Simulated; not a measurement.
# In4As4Ca2, PBE: a self-consistent calculation at fixed positions

Program: an electronic-structure code (development build), plane waves with its own PAW datasets. The cell is a slab in vacuum. It was generated, and needn't be a real material.

## Input

Lengths are in Å, energies in eV and positions fractional. Keys for the starting density, mixing and convergence are left out.

```yaml
crystal:
  lattice:
    - [4.169341, 0.0, 0.0]
    - [0.25947, 17.506572, 0.0]
    - [0.0, 0.0, 16.272497]
  atoms:
    - { symbol: In, position: [0.267371, 0.175793, 0.1635] }
    - { symbol: In, position: [0.279871, 0.665177, 0.040417] }
    - { symbol: In, position: [0.203209, 0.320749, 0.179101] }
    - { symbol: In, position: [0.30572, 0.847647, 0.038401] }
    - { symbol: As, position: [0.163763, 0.608109, 0.201531] }
    - { symbol: As, position: [0.232996, 0.089525, 0.030895] }
    - { symbol: As, position: [0.25964, 0.876031, 0.188609] }
    - { symbol: As, position: [0.267052, 0.397081, 0.034563] }
    - { symbol: Ca, position: [0.824793, 0.990975, 0.105793] }
    - { symbol: Ca, position: [0.71985, 0.494486, 0.090785] }
kpoints:
  mp_grid: { grid: [4, 1, 1], shift: [0.5, 0.0, 0.0] }
magnetization:
  spin_polarized: false
scf:
  occupations: { method: fermi_dirac }
  lower_state_search: "off"
hamiltonian:
  pseudopotentials: { kind: paw }
  xc: pbe
basis:
  ecutwfc: 420
```

## Result

- Free energy: -45444.7161 eV per cell, -4544.4716 eV per atom (its zero depends on the PAW datasets)
- Energy extrapolated to zero smearing: -45444.4757 eV per cell
- Valence electrons: 132
- k-points at the start of the run: 2
- Spin: not polarised

Electrons near each atom are the smooth valence density's integral over a sphere (radii in Å: In 1.40, As 1.40, Ca 1.40). The spheres may overlap, only waves up to 11 Å⁻¹ are summed, and the values aren't ionic charges.

| Atom | Electrons |
|---|---|
| In 1 | 11.43 |
| In 2 | 11.28 |
| In 3 | 11.41 |
| In 4 | 11.41 |
| As 5 | 13.63 |
| As 6 | 13.85 |
| As 7 | 13.83 |
| As 8 | 13.87 |
| Ca 9 | 8.43 |
| Ca 10 | 8.41 |

Long-wave Fourier components of the smooth valence density, as the integral over the cell of the density times exp(-iG·r), in electrons:

| h k l | d, Å | Re | Im |
|---|---|---|---|
| 0 1 0 | 17.507 | 0.83 | 1.61 |
| 0 0 1 | 16.273 | 91.3 | -73.5 |
| 0 1 1 | 11.919 | 2.81 | 0.59 |
| 0 1 -1 | 11.919 | 1.55 | -0.54 |
| 0 2 0 | 8.753 | 6.55 | 3.39 |
| 0 0 2 | 8.136 | 18.0 | -76.9 |
| 0 2 1 | 7.709 | 10.3 | 3.01 |
| 0 2 -1 | 7.709 | 7.13 | 3.22 |
| 0 1 2 | 7.378 | 0.17 | -2.36 |
| 0 1 -2 | 7.378 | 4.96 | 1.64 |
| 0 2 2 | 5.959 | 14.2 | -3.85 |
| 0 2 -2 | 5.959 | 7.99 | 7.02 |
| 0 3 0 | 5.835 | 0.13 | 3.93 |
| 0 3 1 | 5.493 | 20.2 | -11.4 |

This state isn't known to be the ground state.
